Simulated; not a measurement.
# Re4N7O, r2SCAN: a self-consistent calculation at fixed positions

Program: an electronic-structure code (development build), plane waves with its own PAW datasets. The cell is a crystal's, with a point defect. It was generated, and needn't be a real material.

## Input

Lengths are in Å, energies in eV and positions fractional. Keys for the starting density, mixing and convergence are left out.

```yaml
crystal:
  lattice:
    - [3.75137, 0.052444, 0.019714]
    - [0.092682, 6.49005, 0.089049]
    - [-1.849758, 0.037785, 4.670784]
  atoms:
    - { symbol: Re, position: [0.367057, 0.340829, 0.211411] }
    - { symbol: Re, position: [0.631223, 0.83352, 0.277875] }
    - { symbol: Re, position: [0.641346, 0.668859, 0.790237] }
    - { symbol: Re, position: [0.369429, 0.15394, 0.704039] }
    - { symbol: "N", position: [0.183468, 0.040682, 0.016801] }
    - { symbol: "N", position: [0.809899, 0.542849, 0.457404] }
    - { symbol: O, position: [0.81699, 0.962591, 0.965576] }
    - { symbol: "N", position: [0.200612, 0.462062, 0.539591] }
    - { symbol: "N", position: [0.271563, 0.628464, 0.028606] }
    - { symbol: "N", position: [0.734892, 0.128703, 0.476303] }
    - { symbol: "N", position: [0.75113, 0.355723, 0.987337] }
    - { symbol: "N", position: [0.254933, 0.857077, 0.533967] }
kpoints:
  mp_grid: { grid: [5, 3, 4], shift: [0.0, 0.0, 0.5] }
magnetization:
  spin_polarized: false
scf:
  occupations: { method: fermi_dirac }
  lower_state_search: "off"
hamiltonian:
  pseudopotentials: { kind: paw }
  xc: r2scan
total_charge: -2
basis:
  ecutwfc: 500
```

## Result

- Free energy: -46744.2841 eV per cell, -3895.3570 eV per atom (its zero depends on the PAW datasets)
- Energy extrapolated to zero smearing: -46744.1999 eV per cell
- Valence electrons: 103
- k-points at the start of the run: 30
- Spin: not polarised

Electrons near each atom are the smooth valence density's integral over a sphere (radii in Å: Re 1.40, N 1.02, O 0.95). The spheres may overlap, only waves up to 11 Å⁻¹ are summed, and the values aren't ionic charges.

| Atom | Electrons |
|---|---|
| Re 1 | 14.35 |
| Re 2 | 14.33 |
| Re 3 | 14.31 |
| Re 4 | 14.32 |
| N 5 | 5.33 |
| N 6 | 5.28 |
| O 7 | 6.00 |
| N 8 | 5.24 |
| N 9 | 5.13 |
| N 10 | 5.10 |
| N 11 | 5.03 |
| N 12 | 5.12 |

Long-wave Fourier components of the smooth valence density, as its integral over the cell times exp(-iG·r), in electrons:

| h k l | d, Å | Re | Im |
|---|---|---|---|
| 0 1 0 | 6.486 | 1.49 | 1.18 |
| 0 0 1 | 4.679 | 1.49 | 0.09 |
| 0 1 1 | 3.845 | -0.12 | 2.65 |
| 0 1 -1 | 3.747 | 0.60 | -1.53 |
| 1 0 0 | 3.493 | -20.3 | 1.14 |
| 1 0 -1 | 3.469 | 0.42 | 1.01 |
| 0 2 0 | 3.243 | -4.82 | -0.20 |
| 1 1 0 | 3.123 | -14.2 | 0.97 |
| 1 1 -1 | 3.079 | -3.03 | 0.61 |
| 1 -1 -1 | 3.039 | -2.76 | 2.49 |
| 1 -1 0 | 3.030 | 14.5 | 1.34 |
| 0 2 1 | 2.700 | 22.5 | 2.03 |
| 0 2 -1 | 2.632 | -20.6 | 0.71 |
| 1 2 0 | 2.421 | 11.2 | -0.28 |

This state isn't known to be the ground state.
